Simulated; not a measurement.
# S8P8, a composed functional: a self-consistent calculation at fixed positions

Program: an electronic-structure code (development build), plane waves with its own PAW datasets. The cell is a crystal's, with a point defect. It was generated, and needn't be a real material.

## Input

Lengths are in Å, energies in eV and positions fractional. Keys for the starting density, mixing and convergence are left out.

```yaml
crystal:
  lattice:
    - [4.964487, 4.600134, 0.001388]
    - [4.921962, -4.554205, -0.030745]
    - [1.966614, -0.02129, -8.917598]
  atoms:
    - { symbol: S, position: [0.529611, 0.485115, 0.237544] }
    - { symbol: S, position: [0.468178, 0.53857, 0.756869] }
    - { symbol: P, position: [0.552469, 0.775987, 0.148149] }
    - { symbol: P, position: [0.213918, 0.469719, 0.381331] }
    - { symbol: S, position: [0.463742, 0.230982, 0.897261] }
    - { symbol: P, position: [0.76344, 0.530677, 0.627632] }
    - { symbol: S, position: [0.025268, 0.91432, 0.258405] }
    - { symbol: S, position: [0.941262, 0.04244, 0.745798] }
    - { symbol: S, position: [0.488145, 0.904192, 0.338251] }
    - { symbol: S, position: [0.11063, 0.521152, 0.124963] }
    - { symbol: P, position: [0.505455, 0.077006, 0.6585] }
    - { symbol: S, position: [0.930468, 0.479608, 0.83781] }
    - { symbol: P, position: [0.168026, 0.828823, 0.459102] }
    - { symbol: P, position: [0.199451, 0.758496, 0.07253] }
    - { symbol: P, position: [0.763099, 0.203292, 0.58398] }
    - { symbol: P, position: [0.799497, 0.214918, 0.929599] }
kpoints:
  mp_grid: { grid: [3, 3, 2], shift: [0.5, 0.0, 0.0] }
magnetization:
  spin_polarized: false
scf:
  occupations: { method: fermi_dirac, width: 0.0108 }
  lower_state_search: "off"
hamiltonian:
  pseudopotentials: { kind: paw }
  xc:
    exchange: { pbe: { weight: 1.0, kappa: 1.217, mu: 0.2107 } }
    correlation: pbe
basis:
  ecutwfc: 420
```

## Result

- Free energy: -13265.9242 eV per cell, -829.1203 eV per atom (its zero depends on the PAW datasets)
- Energy extrapolated to zero smearing: -13265.9242 eV per cell
- Valence electrons: 88
- k-points at the start of the run: 10
- Spin: not polarised

Electrons near each atom are the smooth valence density's integral over a sphere (radii in Å: S 1.32, P 1.39). The spheres may overlap, only waves up to 11 Å⁻¹ are summed, and the values aren't ionic charges.

| Atom | Electrons |
|---|---|
| S 1 | 5.48 |
| S 2 | 5.29 |
| P 3 | 4.95 |
| P 4 | 4.12 |
| S 5 | 5.20 |
| P 6 | 4.52 |
| S 7 | 5.35 |
| S 8 | 5.37 |
| S 9 | 5.44 |
| S 10 | 5.81 |
| P 11 | 4.53 |
| S 12 | 5.41 |
| P 13 | 4.32 |
| P 14 | 5.32 |
| P 15 | 5.02 |
| P 16 | 4.70 |

Long-wave Fourier components of the smooth valence density, as its integral over the cell times exp(-iG·r), in electrons:

| h k l | d, Å | Re | Im |
|---|---|---|---|
| 0 0 1 | 8.912 | 2.16 | 0.79 |
| 1 0 0 | 6.676 | -3.50 | 0.44 |
| 0 1 0 | 6.606 | -5.26 | 1.73 |
| 1 0 1 | 5.762 | -12.2 | -0.03 |
| 0 1 1 | 5.749 | 11.1 | -2.30 |
| 1 0 -1 | 5.004 | 14.8 | -2.14 |
| 0 1 -1 | 4.953 | -21.7 | -1.13 |
| 1 1 0 | 4.824 | 11.7 | 3.56 |
| 1 1 1 | 4.693 | 0.21 | 3.63 |
| 1 -1 0 | 4.577 | -8.41 | 0.17 |
| 0 0 2 | 4.456 | -13.0 | -0.07 |
| 1 -1 -1 | 4.083 | -4.99 | 1.61 |
| 1 -1 1 | 4.060 | 2.46 | -0.07 |
| 0 1 2 | 3.991 | 6.49 | -1.05 |

This state isn't known to be the ground state.
